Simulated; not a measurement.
# Au3YbB, PBE +U: a self-consistent calculation at fixed positions

Program: an electronic-structure code (development build), plane waves with its own PAW datasets. The cell is a known structure type with other elements put in, then strained and with its atoms displaced. It was generated, and needn't be a real material.

## Input

Lengths are in Å, energies in eV and positions fractional. Keys for the starting density, mixing and convergence are left out.

```yaml
crystal:
  lattice:
    - [4.298438, -0.026292, 0.031935]
    - [-0.026292, 4.294708, 0.030621]
    - [0.031935, 0.030621, 4.273534]
  atoms:
    - { symbol: Au, position: [0.996869, 0.511614, 0.500303] }
    - { symbol: Au, position: [0.538084, 0.966086, 0.44827] }
    - { symbol: Au, position: [0.507468, 0.508591, 0.985633] }
    - { symbol: Yb, position: [0.99848, 0.990085, 0.020147] }
    - { symbol: B, position: [0.502893, 0.47205, 0.469047] }
kpoints:
  mp_grid: { grid: [4, 4, 4], shift: [0.5, 0.0, 0.0] }
magnetization:
  spin_polarized: false
scf:
  occupations: { method: fermi_dirac }
hamiltonian:
  pseudopotentials: { kind: paw }
  xc: pbe
  hubbard:
    projectors: all-electron-ortho-atomic
    sites: [{ species: Yb, l: f, u_eff: 3.13 }]
basis:
  ecutwfc: 420
```

## Result

- Free energy: -53398.9718 eV per cell, -10679.7944 eV per atom (its zero depends on the PAW datasets)
- Energy extrapolated to zero smearing: -53398.9438 eV per cell
- Valence electrons: 84
- k-points at the start of the run: 32
- Spin: not polarised

Electrons near each atom are the smooth valence density's integral over a sphere (radii in Å: Au 1.40, Yb 1.40, B 1.15). The spheres may overlap, only waves up to 11 Å⁻¹ are summed, and the values aren't ionic charges.

| Atom | Electrons |
|---|---|
| Au 1 | 18.16 |
| Au 2 | 18.20 |
| Au 3 | 18.18 |
| Yb 4 | 22.28 |
| B 5 | 3.36 |

Eigenvalues of the Hubbard occupation matrices (for one spin):

- Yb 4 4f: 0.99 0.99 0.99 0.99 0.99 1.00 1.00

Long-wave Fourier components of the smooth valence density, as its integral over the cell times exp(-iG·r), in electrons:

| h k l | d, Å | Re | Im |
|---|---|---|---|
| 1 0 0 | 4.298 | 3.10 | 4.73 |
| 0 1 0 | 4.294 | 2.37 | 5.87 |
| 0 0 1 | 4.273 | 3.25 | -6.25 |
| 1 -1 0 | 3.057 | 7.40 | 3.03 |
| 1 0 1 | 3.053 | 6.03 | -1.39 |
| 0 1 1 | 3.051 | 7.72 | -7.97 |
| 1 1 0 | 3.019 | 6.08 | 1.22 |
| 1 0 -1 | 3.008 | 4.26 | -2.96 |
| 0 1 -1 | 3.007 | 6.04 | 5.31 |
| 1 1 1 | 2.490 | 42.1 | 1.05 |
| 1 -1 1 | 2.487 | 42.1 | -2.02 |
| 1 -1 -1 | 2.486 | 39.6 | -5.18 |
| 1 1 -1 | 2.442 | 40.6 | -2.65 |
| 2 0 0 | 2.149 | 36.2 | -3.84 |

This state isn't known to be the ground state.
